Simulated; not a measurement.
# O, a composed functional: a self-consistent calculation at fixed positions

Program: an electronic-structure code (development build), plane waves with its own PAW datasets. The system is an isolated atom, molecule or cluster in a periodic box.

## Input

Lengths are in Å, energies in eV and positions fractional. Keys for the starting density, mixing and convergence are left out.

```yaml
crystal:
  lattice:
    - [9.911644, 0.0, 0.0]
    - [0.0, 10.057993, 0.0]
    - [0.0, 0.0, 10.205639]
  atoms:
    - { symbol: O, position: [0.5, 0.5, 0.5], spin: 2.0 }
kpoints:
  mp_grid: { grid: [1, 1, 1], shift: [0, 0, 0] }
magnetization:
  spin_polarized: true
scf:
  occupations: { method: gaussian, width: 0.0204 }
hamiltonian:
  pseudopotentials: { kind: paw }
  xc:
    exchange: pbe
    correlation: pbe
    exx: { coeff: 0.145, omega: 0.124 }
basis:
  ecutwfc: 420
```

## Result

- Free energy: -561.9108 eV per cell, -561.9108 eV per atom (its zero depends on the PAW datasets)
- Valence electrons: 6
- k-points at the start of the run: 1
- Spin: collinear
- Total spin moment of the cell: about 2.0 μB

Electrons near each atom are the smooth valence density's integral over a sphere (radii in Å: O 0.95). The spheres may overlap, only waves up to 11 Å⁻¹ are summed, and the values aren't ionic charges. The spin moments are the program's own, from other spheres that don't overlap.

| Atom | Electrons | Spin moment, μB |
|---|---|---|
| O 1 | 5.03 | 2.00 |

Long-wave Fourier components of the smooth valence density, as its integral over the cell times exp(-iG·r), in electrons:

| h k l | d, Å | Re | Im |
|---|---|---|---|
| 0 0 1 | 10.206 | -5.82 | 0.00 |
| 0 1 0 | 10.058 | -5.76 | 0.00 |
| 1 0 0 | 9.912 | -5.81 | 0.00 |
| 0 1 1 | 7.164 | 5.59 | 0.00 |
| 0 1 -1 | 7.164 | 5.59 | 0.00 |
| 1 0 1 | 7.110 | 5.63 | 0.00 |
| 1 0 -1 | 7.110 | 5.63 | 0.00 |
| 1 1 0 | 7.060 | 5.58 | 0.00 |
| 1 -1 0 | 7.060 | 5.58 | 0.00 |
| 1 1 1 | 5.806 | -5.42 | 0.00 |
| 1 1 -1 | 5.806 | -5.42 | 0.00 |
| 1 -1 1 | 5.806 | -5.42 | 0.00 |
| 1 -1 -1 | 5.806 | -5.42 | 0.00 |
| 0 0 2 | 5.103 | 5.32 | 0.00 |

This state isn't known to be the ground state.
